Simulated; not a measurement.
# MgBr2, r2SCAN: a self-consistent calculation at fixed positions

Program: an electronic-structure code (development build), plane waves with its own PAW datasets. The cell is a slab in vacuum. It was generated, and needn't be a real material.

## Input

Lengths are in Å, energies in eV and positions fractional. Keys for the starting density, mixing and convergence are left out.

```yaml
crystal:
  lattice:
    - [3.819196, 0.0, 0.0]
    - [-1.911054, -3.243718, 0.0]
    - [0.0, 0.0, 16.742357]
  atoms:
    - { symbol: Mg, position: [0.002129, 0.006094, 0.042772] }
    - { symbol: Br, position: [0.647119, 0.324585, 0.13975] }
    - { symbol: Br, position: [0.314948, 0.648874, 0.326502] }
kpoints:
  mp_grid: { grid: [6, 6, 1], shift: [0.0, 0.0, 0.0] }
magnetization:
  spin_polarized: false
scf:
  occupations: { method: fermi_dirac, width: 0.0935 }
  lower_state_search: "off"
hamiltonian:
  pseudopotentials: { kind: paw }
  xc: r2scan
basis:
  ecutwfc: 500
```

## Result

- Free energy: -7512.7025 eV per cell, -2504.2342 eV per atom (its zero depends on the PAW datasets)
- Energy extrapolated to zero smearing: -7512.6507 eV per cell
- Valence electrons: 24
- k-points at the start of the run: 20
- Spin: not polarised

Electrons near each atom are the smooth valence density's integral over a sphere (radii in Å: Mg 1.40, Br 1.40). The spheres may overlap, only waves up to 11 Å⁻¹ are summed, and the values aren't ionic charges.

| Atom | Electrons |
|---|---|
| Mg 1 | 8.67 |
| Br 2 | 6.08 |
| Br 3 | 5.77 |

Long-wave Fourier components of the smooth valence density, as its integral over the cell times exp(-iG·r), in electrons:

| h k l | d, Å | Re | Im |
|---|---|---|---|
| 0 0 1 | 16.742 | 10.5 | -13.9 |
| 0 0 2 | 8.371 | 3.18 | -5.71 |
| 0 0 3 | 5.581 | 6.54 | -8.17 |
| 0 0 4 | 4.186 | -1.91 | -9.58 |
| 0 0 5 | 3.349 | -1.89 | -1.61 |
| 1 -1 0 | 3.292 | 4.12 | 0.01 |
| 1 0 0 | 3.291 | 3.92 | -0.45 |
| 0 1 0 | 3.244 | 3.81 | -0.60 |
| 1 -1 1 | 3.230 | 7.03 | -2.42 |
| 1 -1 -1 | 3.230 | 6.48 | -3.60 |
| 1 0 1 | 3.229 | 5.59 | 3.64 |
| 1 0 -1 | 3.229 | 6.91 | 2.26 |
| 0 1 1 | 3.184 | 6.83 | -2.45 |
| 0 1 -1 | 3.184 | 6.82 | -4.10 |

This state isn't known to be the ground state.
